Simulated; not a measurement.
# N2Br2H8, r2SCAN: a self-consistent calculation at fixed positions

Program: an electronic-structure code (development build), plane waves with its own PAW datasets. The cell is strained, with displaced atoms. It was generated, and needn't be a real material.

## Input

Lengths are in Å, energies in eV and positions fractional. Keys for the starting density, mixing and convergence are left out.

```yaml
crystal:
  lattice:
    - [5.886848, -0.011705, -0.022622]
    - [-0.011705, 5.925444, 0.020084]
    - [-0.01606, 0.014258, 4.216691]
  atoms:
    - { symbol: "N", position: [0.999496, 0.003857, 0.994406] }
    - { symbol: "N", position: [0.492448, 0.495464, 0.003954] }
    - { symbol: Br, position: [0.998878, 0.505697, 0.462389] }
    - { symbol: Br, position: [0.499629, 0.990729, 0.535655] }
    - { symbol: H, position: [0.996059, 0.154101, 0.146135] }
    - { symbol: H, position: [0.349629, 0.495379, 0.142465] }
    - { symbol: H, position: [0.002194, 0.85777, 0.142501] }
    - { symbol: H, position: [0.646894, 0.497849, 0.142721] }
    - { symbol: H, position: [0.493305, 0.348213, 0.851825] }
    - { symbol: H, position: [0.854663, 0.994978, 0.860546] }
    - { symbol: H, position: [0.494016, 0.643636, 0.858741] }
    - { symbol: H, position: [0.144387, 0.99284, 0.85112] }
kpoints:
  mp_grid: { grid: [3, 3, 4], shift: [0.0, 0.0, 0.0] }
magnetization:
  spin_polarized: false
scf:
  occupations: { method: fermi_dirac }
  lower_state_search: "off"
hamiltonian:
  pseudopotentials: { kind: paw }
  xc: r2scan
basis:
  ecutwfc: 500
```

## Result

- Free energy: -6489.5295 eV per cell, -540.7941 eV per atom (its zero depends on the PAW datasets)
- Energy extrapolated to zero smearing: -6489.5295 eV per cell
- Valence electrons: 32
- k-points at the start of the run: 19
- Spin: not polarised

Electrons near each atom are the smooth valence density's integral over a sphere (radii in Å: N 1.02, Br 1.40, H 0.66). The spheres may overlap, only waves up to 11 Å⁻¹ are summed, and the values aren't ionic charges.

| Atom | Electrons |
|---|---|
| N 1 | 5.56 |
| N 2 | 5.54 |
| Br 3 | 6.09 |
| Br 4 | 6.09 |
| H 5 | 0.79 |
| H 6 | 0.92 |
| H 7 | 0.86 |
| H 8 | 0.83 |
| H 9 | 0.82 |
| H 10 | 0.93 |
| H 11 | 0.85 |
| H 12 | 0.87 |

Long-wave Fourier components of the smooth valence density, as its integral over the cell times exp(-iG·r), in electrons:

| h k l | d, Å | Re | Im |
|---|---|---|---|
| 0 1 0 | 5.925 | -0.01 | 0.27 |
| 1 0 0 | 5.887 | 0.03 | -0.23 |
| 0 0 1 | 4.216 | 2.61 | 0.00 |
| 1 -1 0 | 4.184 | 2.28 | 0.26 |
| 1 1 0 | 4.168 | 2.31 | 0.17 |
| 0 1 1 | 3.446 | -0.08 | 2.10 |
| 1 0 -1 | 3.440 | -0.02 | 1.97 |
| 0 1 -1 | 3.425 | 0.05 | -3.11 |
| 1 0 1 | 3.416 | 0.08 | -2.33 |
| 1 -1 -1 | 2.985 | 14.1 | 0.05 |
| 1 1 -1 | 2.965 | 13.9 | 0.25 |
| 1 1 1 | 2.963 | 13.9 | 0.43 |
| 0 2 0 | 2.963 | 14.0 | 0.29 |
| 1 -1 1 | 2.955 | 13.8 | 0.25 |

This state isn't known to be the ground state.
